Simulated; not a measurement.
# O3NdCrMn2Ge2Mg2, PBE: a self-consistent calculation at fixed positions

Program: an electronic-structure code (development build), plane waves with its own PAW datasets. The cell is a stack of two films. It was generated, and needn't be a real material.

## Input

Lengths are in Å, energies in eV and positions fractional. Keys for the starting density, mixing and convergence are left out.

```yaml
crystal:
  lattice:
    - [4.024003, -0.016507, -0.14776]
    - [0.016507, -3.94288, 0.013251]
    - [-0.417726, -0.037462, 11.352378]
  atoms:
    - { symbol: O, position: [0.993552, 0.442194, 0.086551] }
    - { symbol: O, position: [0.487063, 0.407648, 0.260797] }
    - { symbol: O, position: [0.514729, 0.891657, 0.091661] }
    - { symbol: Nd, position: [0.020477, 0.927802, 0.252911] }
    - { symbol: Cr, position: [0.502693, 0.441019, 0.086768] }
    - { symbol: Mn, position: [0.876823, 0.477222, 0.919257] }
    - { symbol: Mn, position: [0.376767, 0.940935, 0.920705] }
    - { symbol: Ge, position: [0.873308, 0.971675, 0.464553] }
    - { symbol: Ge, position: [0.399129, 0.471959, 0.762822] }
    - { symbol: Mg, position: [0.891146, 0.95493, 0.717026] }
    - { symbol: Mg, position: [0.411523, 0.490519, 0.514343] }
kpoints:
  mp_grid: { grid: [5, 5, 2], shift: [0.0, 0.5, 0.0] }
magnetization:
  spin_polarized: false
scf:
  occupations: { method: fermi_dirac }
  lower_state_search: "off"
hamiltonian:
  pseudopotentials: { kind: paw }
  xc: pbe
basis:
  ecutwfc: 420
```

## Result

- Free energy: -32645.4885 eV per cell, -2967.7717 eV per atom (its zero depends on the PAW datasets)
- Energy extrapolated to zero smearing: -32645.0322 eV per cell
- Valence electrons: 124
- k-points at the start of the run: 26
- Spin: not polarised

Electrons near each atom are the smooth valence density's integral over a sphere (radii in Å: O 0.95, Nd 1.40, Cr 1.40, Mn 1.40, Ge 1.40, Mg 1.40). The spheres may overlap, only waves up to 11 Å⁻¹ are summed, and the values aren't ionic charges.

| Atom | Electrons |
|---|---|
| O 1 | 5.68 |
| O 2 | 5.55 |
| O 3 | 5.72 |
| Nd 4 | 11.51 |
| Cr 5 | 14.28 |
| Mn 6 | 14.61 |
| Mn 7 | 14.47 |
| Ge 8 | 13.01 |
| Ge 9 | 12.99 |
| Mg 10 | 8.88 |
| Mg 11 | 8.80 |

Long-wave Fourier components of the smooth valence density, as its integral over the cell times exp(-iG·r), in electrons:

| h k l | d, Å | Re | Im |
|---|---|---|---|
| 0 0 1 | 11.329 | 22.6 | 2.65 |
| 0 0 2 | 5.665 | 7.95 | 5.28 |
| 1 0 0 | 4.016 | -9.01 | 1.61 |
| 0 1 0 | 3.943 | -8.27 | 2.89 |
| 1 0 -1 | 3.876 | -14.5 | -1.54 |
| 0 0 3 | 3.776 | -12.9 | -5.30 |
| 0 1 1 | 3.732 | -16.0 | -6.48 |
| 0 1 -1 | 3.716 | -13.4 | 2.87 |
| 1 0 1 | 3.700 | -8.94 | -6.89 |
| 1 0 -2 | 3.396 | -3.56 | -3.16 |
| 0 1 2 | 3.247 | -5.74 | 9.57 |
| 0 1 -2 | 3.225 | 1.19 | -8.30 |
| 1 0 2 | 3.168 | -3.91 | 14.8 |
| 1 0 -3 | 2.858 | 0.50 | -6.21 |

This state isn't known to be the ground state.
